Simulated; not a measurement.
# H2, LDA: a self-consistent calculation at fixed positions

Program: an electronic-structure code (development build), plane waves with its own PAW datasets. The system is an isolated atom, molecule or cluster in a periodic box.

## Input

Lengths are in Å, energies in eV and positions fractional. Keys for the starting density, mixing and convergence are left out.

```yaml
crystal:
  lattice:
    - [9.172425, 0.0, 0.0]
    - [0.0, 8.842194, 0.0]
    - [0.0, 0.0, 12.273648]
  atoms:
    - { symbol: H, position: [0.859933, 0.280525, 0.78287] }
    - { symbol: H, position: [0.890943, 0.304712, 0.828922] }
kpoints:
  mp_grid: { grid: [1, 1, 1], shift: [0.0, 0.0, 0.0] }
magnetization:
  spin_polarized: false
scf:
  occupations: { method: methfessel_paxton, width: 0.1467 }
  lower_state_search: "off"
hamiltonian:
  pseudopotentials: { kind: paw }
  xc: lda
basis:
  ecutwfc: 420
```

## Result

- Free energy: -30.7657 eV per cell, -15.3828 eV per atom (its zero depends on the PAW datasets)
- Energy extrapolated to zero smearing: -30.7657 eV per cell
- Valence electrons: 2
- k-points at the start of the run: 1
- Spin: not polarised

Electrons near each atom are the smooth valence density's integral over a sphere (radii in Å: H 0.66). The spheres may overlap, only waves up to 11 Å⁻¹ are summed, and the values aren't ionic charges.

| Atom | Electrons |
|---|---|
| H 1 | 0.85 |
| H 2 | 0.85 |

Long-wave Fourier components of the smooth valence density, as its integral over the cell times exp(-iG·r), in electrons:

| h k l | d, Å | Re | Im |
|---|---|---|---|
| 0 0 1 | 12.274 | 0.67 | 1.82 |
| 1 0 0 | 9.172 | 1.35 | 1.34 |
| 0 1 0 | 8.842 | -0.50 | -1.83 |
| 1 0 1 | 7.347 | -0.76 | 1.66 |
| 1 0 -1 | 7.347 | 1.68 | -0.78 |
| 0 1 1 | 7.174 | 1.48 | -1.06 |
| 0 1 -1 | 7.174 | -1.84 | -0.15 |
| 1 1 0 | 6.366 | 0.88 | -1.56 |
| 1 -1 0 | 6.366 | -1.57 | 0.90 |
| 0 0 2 | 6.137 | -1.34 | 1.13 |
| 1 1 1 | 5.651 | 1.69 | 0.28 |
| 1 1 -1 | 5.651 | -1.14 | -1.34 |
| 1 -1 1 | 5.651 | -1.34 | -1.12 |
| 1 -1 -1 | 5.651 | 0.29 | 1.73 |

This state isn't known to be the ground state.
